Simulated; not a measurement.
# VN, r2SCANh: a self-consistent calculation at fixed positions

Program: an electronic-structure code (development build), plane waves with its own PAW datasets. The cell is a known structure type with other elements put in, at an estimated volume. It was generated, and needn't be a real material.

## Input

Lengths are in Å, energies in eV and positions fractional. Keys for the starting density, mixing and convergence are left out.

```yaml
crystal:
  lattice:
    - [0.0, 2.125776, 2.125776]
    - [2.125776, 0.0, 2.125776]
    - [2.125776, 2.125776, 0.0]
  atoms:
    - { symbol: V, position: [0.5, 0.5, 0.5], spin: 2.0 }
    - { symbol: "N", position: [0.0, 0.0, 0.0], spin: 0.0 }
kpoints:
  mp_grid: { grid: [7, 7, 7], shift: [0, 0, 0] }
magnetization:
  spin_polarized: true
scf:
  occupations: { method: fermi_dirac, width: 0.0106 }
hamiltonian:
  pseudopotentials: { kind: paw }
  xc: r2scanh
basis:
  ecutwfc: 500
```

## Result

- Free energy: -3303.1907 eV per cell, -1651.5954 eV per atom (its zero depends on the PAW datasets)
- Energy extrapolated to zero smearing: -3303.1907 eV per cell
- Valence electrons: 18
- k-points at the start of the run: 20
- Spin: collinear
- Total spin moment of the cell: about 1.8 μB

Electrons near each atom are the smooth valence density's integral over a sphere (radii in Å: V 1.40, N 1.02). The spheres may overlap, only waves up to 11 Å⁻¹ are summed, and the values aren't ionic charges. The spin moments are the program's own, from other spheres that don't overlap.

| Atom | Electrons | Spin moment, μB |
|---|---|---|
| V 1 | 12.61 | 1.48 |
| N 2 | 5.04 | 0.01 |

Long-wave Fourier components of the smooth valence density, as its integral over the cell times exp(-iG·r), in electrons:

| h k l | d, Å | Re | Im |
|---|---|---|---|
| 0 0 1 | 2.455 | -4.24 | 0.00 |
| 0 1 0 | 2.455 | -4.21 | 0.00 |
| 1 0 0 | 2.455 | -4.21 | 0.00 |
| 1 1 1 | 2.455 | -4.21 | 0.00 |
| 0 1 1 | 2.126 | 8.46 | 0.00 |
| 1 0 1 | 2.126 | 8.42 | 0.00 |
| 1 1 0 | 2.126 | 8.46 | 0.00 |
| 0 1 -1 | 1.503 | 4.86 | 0.00 |
| 1 0 -1 | 1.503 | 4.88 | 0.00 |
| 1 1 2 | 1.503 | 4.86 | 0.00 |
| 1 2 1 | 1.503 | 4.72 | 0.00 |
| 1 -1 0 | 1.503 | 4.70 | 0.00 |
| 2 1 1 | 1.503 | 4.70 | 0.00 |
| 1 1 -1 | 1.282 | -2.15 | 0.00 |

This state isn't known to be the ground state. A hybrid can settle in a wrong state on a partly filled d or f shell, so these values are doubtful.
